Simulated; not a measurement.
# Mg8Ag, ωPBEh: a self-consistent calculation at fixed positions

Program: an electronic-structure code (development build), plane waves with its own PAW datasets. The system is an isolated atom, molecule or cluster in a periodic box.

## Input

Lengths are in Å, energies in eV and positions fractional. Keys for the starting density, mixing and convergence are left out.

```yaml
crystal:
  lattice:
    - [16.351608, 0.0, 0.0]
    - [0.0, 16.028232, 0.0]
    - [0.0, 0.0, 15.645595]
  atoms:
    - { symbol: Mg, position: [0.57987703, 0.380185189, 0.646014145] }
    - { symbol: Mg, position: [0.572972791, 0.447360406, 0.320828661] }
    - { symbol: Mg, position: [0.538376981, 0.68683038, 0.542673477] }
    - { symbol: Mg, position: [0.693023747, 0.51862101, 0.504780963] }
    - { symbol: Mg, position: [0.306976253, 0.473826029, 0.491326717] }
    - { symbol: Mg, position: [0.45723602, 0.31316962, 0.456224191] }
    - { symbol: Mg, position: [0.42291713, 0.54712922, 0.679171339] }
    - { symbol: Ag, position: [0.500277435, 0.493277221, 0.494987726] }
    - { symbol: Mg, position: [0.422227918, 0.614458966, 0.351684184] }
kpoints:
  mp_grid: { grid: [1, 1, 1], shift: [0, 0, 0] }
magnetization:
  spin_polarized: false
scf:
  occupations: { method: fermi_dirac }
hamiltonian:
  pseudopotentials: { kind: paw }
  xc: wpbeh
total_charge: 1
basis:
  ecutwfc: 420
```

## Result

- Free energy: -22974.4411 eV per cell, -2552.7157 eV per atom (its zero depends on the PAW datasets)
- Valence electrons: 98
- k-points at the start of the run: 1
- Spin: not polarised

Electrons near each atom are the smooth valence density's integral over a sphere (radii in Å: Mg 1.40, Ag 1.40). The spheres may overlap, only waves up to 11 Å⁻¹ are summed, and the values aren't ionic charges.

| Atom | Electrons |
|---|---|
| Mg 1 | 8.64 |
| Mg 2 | 8.64 |
| Mg 3 | 8.64 |
| Mg 4 | 8.64 |
| Mg 5 | 8.64 |
| Mg 6 | 8.65 |
| Mg 7 | 8.64 |
| Ag 8 | 18.00 |
| Mg 9 | 8.63 |

Long-wave Fourier components of the smooth valence density, as its integral over the cell times exp(-iG·r), in electrons:

| h k l | d, Å | Re | Im |
|---|---|---|---|
| 1 0 0 | 16.352 | -78.8 | -0.34 |
| 0 1 0 | 16.028 | -78.3 | -1.81 |
| 0 0 1 | 15.646 | -76.8 | -0.97 |
| 1 1 0 | 11.446 | 62.7 | 1.64 |
| 1 -1 0 | 11.446 | 59.2 | -1.07 |
| 1 0 1 | 11.305 | 59.0 | 1.10 |
| 1 0 -1 | 11.305 | 61.9 | -0.75 |
| 0 1 1 | 11.196 | 60.8 | 2.53 |
| 0 1 -1 | 11.196 | 60.7 | 0.59 |
| 1 1 1 | 9.238 | -44.4 | -1.96 |
| 1 1 -1 | 9.238 | -43.5 | -0.48 |
| 1 -1 1 | 9.238 | -48.9 | -0.03 |
| 1 -1 -1 | 9.238 | -46.5 | 2.16 |
| 2 0 0 | 8.176 | 41.3 | 0.53 |

This state isn't known to be the ground state.
